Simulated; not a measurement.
# La2Ru4, PBE: a self-consistent calculation at fixed positions

Program: an electronic-structure code (development build), plane waves with its own PAW datasets. The cell is a known structure type with other elements put in, at an estimated volume. It was generated, and needn't be a real material.

## Input

Lengths are in Å, energies in eV and positions fractional. Keys for the starting density, mixing and convergence are left out.

```yaml
crystal:
  lattice:
    - [0.0, 3.942814, 3.942814]
    - [3.942814, 0.0, 3.942814]
    - [3.942814, 3.942814, 0.0]
  atoms:
    - { symbol: La, position: [0.0, 0.0, 0.0] }
    - { symbol: La, position: [0.25, 0.25, 0.25] }
    - { symbol: Ru, position: [0.625, 0.625, 0.625] }
    - { symbol: Ru, position: [0.125, 0.625, 0.625] }
    - { symbol: Ru, position: [0.625, 0.625, 0.125] }
    - { symbol: Ru, position: [0.625, 0.125, 0.625] }
kpoints:
  mp_grid: { grid: [4, 4, 4], shift: [0.0, 0.0, 0.0] }
magnetization:
  spin_polarized: false
scf:
  occupations: { method: fermi_dirac, width: 0.0578 }
  lower_state_search: "off"
hamiltonian:
  pseudopotentials: { kind: paw }
  xc: pbe
basis:
  ecutwfc: 420
```

## Result

- Free energy: -36015.2021 eV per cell, -6002.5337 eV per atom (its zero depends on the PAW datasets)
- Energy extrapolated to zero smearing: -36015.1391 eV per cell
- Valence electrons: 86
- k-points at the start of the run: 8
- Spin: not polarised

Electrons near each atom are the smooth valence density's integral over a sphere (radii in Å: La 1.40, Ru 1.40). The spheres may overlap, only waves up to 11 Å⁻¹ are summed, and the values aren't ionic charges.

| Atom | Electrons |
|---|---|
| La 1 | 8.31 |
| La 2 | 8.31 |
| Ru 3 | 15.03 |
| Ru 4 | 15.03 |
| Ru 5 | 15.03 |
| Ru 6 | 15.03 |

Long-wave Fourier components of the smooth valence density, as its integral over the cell times exp(-iG·r), in electrons:

| h k l | d, Å | Re | Im |
|---|---|---|---|
| 0 1 0 | 4.553 | -11.1 | 11.1 |
| 1 0 0 | 4.553 | -11.1 | 11.1 |
| 1 1 1 | 4.553 | -11.1 | -11.1 |
| 0 0 1 | 4.553 | -11.1 | 11.1 |
| 1 1 2 | 2.788 | 6.82 | 0.00 |
| 1 -1 0 | 2.788 | 6.82 | 0.00 |
| 0 1 -1 | 2.788 | 6.82 | 0.00 |
| 1 0 -1 | 2.788 | 6.82 | 0.00 |
| 1 2 1 | 2.788 | 6.82 | 0.00 |
| 2 1 1 | 2.788 | 6.82 | 0.00 |
| 0 1 2 | 2.378 | 13.0 | 13.0 |
| 0 2 1 | 2.378 | 13.0 | 13.0 |
| 1 0 2 | 2.378 | 13.0 | 13.0 |
| 1 2 2 | 2.378 | 13.0 | -13.0 |

This state isn't known to be the ground state.
